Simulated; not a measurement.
# CsPrS2, r2SCAN +U: a self-consistent calculation at fixed positions

Program: an electronic-structure code (development build), plane waves with its own PAW datasets. The cell is a known structure type with other elements put in, at an estimated volume. It was generated, and needn't be a real material.

## Input

Lengths are in Å, energies in eV and positions fractional. Keys for the starting density, mixing and convergence are left out.

```yaml
crystal:
  lattice:
    - [2.064902, 3.576511, 0.0]
    - [-2.064902, 3.576511, 0.0]
    - [-2.064902, 1.192167, 8.038055]
  atoms:
    - { symbol: Cs, position: [0.0, 0.0, 0.0] }
    - { symbol: Pr, position: [0.5, 0.0, 0.5] }
    - { symbol: S, position: [0.2336, 0.5328, 0.7008] }
    - { symbol: S, position: [0.7664, 0.4672, 0.2992] }
kpoints:
  mp_grid: { grid: [5, 5, 3], shift: [0.0, 0.0, 0.5] }
magnetization:
  spin_polarized: false
scf:
  occupations: { method: methfessel_paxton, width: 0.1244 }
hamiltonian:
  pseudopotentials: { kind: paw }
  xc: r2scan
  hubbard: { projectors: atomic, sites: [{ species: Pr, l: f, u_eff: 6.49 }] }
basis:
  ecutwfc: 500
```

## Result

- Free energy: -14452.0766 eV per cell, -3613.0191 eV per atom (its zero depends on the PAW datasets)
- Energy extrapolated to zero smearing: -14452.0766 eV per cell
- Valence electrons: 34
- k-points at the start of the run: 24
- Spin: not polarised

Electrons near each atom are the smooth valence density's integral over a sphere (radii in Å: Cs 1.40, Pr 1.40, S 1.32). The spheres may overlap, only waves up to 11 Å⁻¹ are summed, and the values aren't ionic charges.

| Atom | Electrons |
|---|---|
| Cs 1 | 6.72 |
| Pr 2 | 10.27 |
| S 3 | 5.40 |
| S 4 | 5.40 |

Eigenvalues of the Hubbard occupation matrices (for one spin):

- Pr 2 4f: 0.01 0.01 0.01 0.02 0.02 0.02 1.00

Long-wave Fourier components of the smooth valence density, as its integral over the cell times exp(-iG·r), in electrons:

| h k l | d, Å | Re | Im |
|---|---|---|---|
| 0 0 1 | 8.038 | -7.05 | 0.00 |
| 0 0 2 | 4.019 | 5.85 | 0.00 |
| 0 1 1 | 3.538 | -2.03 | 0.00 |
| 1 0 0 | 3.538 | -2.03 | 0.00 |
| 1 1 0 | 3.538 | -2.03 | 0.00 |
| 1 0 -1 | 3.429 | 3.86 | 0.00 |
| 1 1 1 | 3.429 | 3.86 | 0.00 |
| 0 1 0 | 3.429 | 3.86 | 0.00 |
| 0 1 2 | 3.076 | 14.1 | 0.00 |
| 1 0 1 | 3.076 | 14.1 | 0.00 |
| 1 1 -1 | 3.076 | 14.1 | 0.00 |
| 0 1 -1 | 2.873 | -0.04 | 0.00 |
| 1 0 -2 | 2.873 | -0.04 | 0.00 |
| 1 1 2 | 2.873 | -0.04 | 0.00 |

This state isn't known to be the ground state.
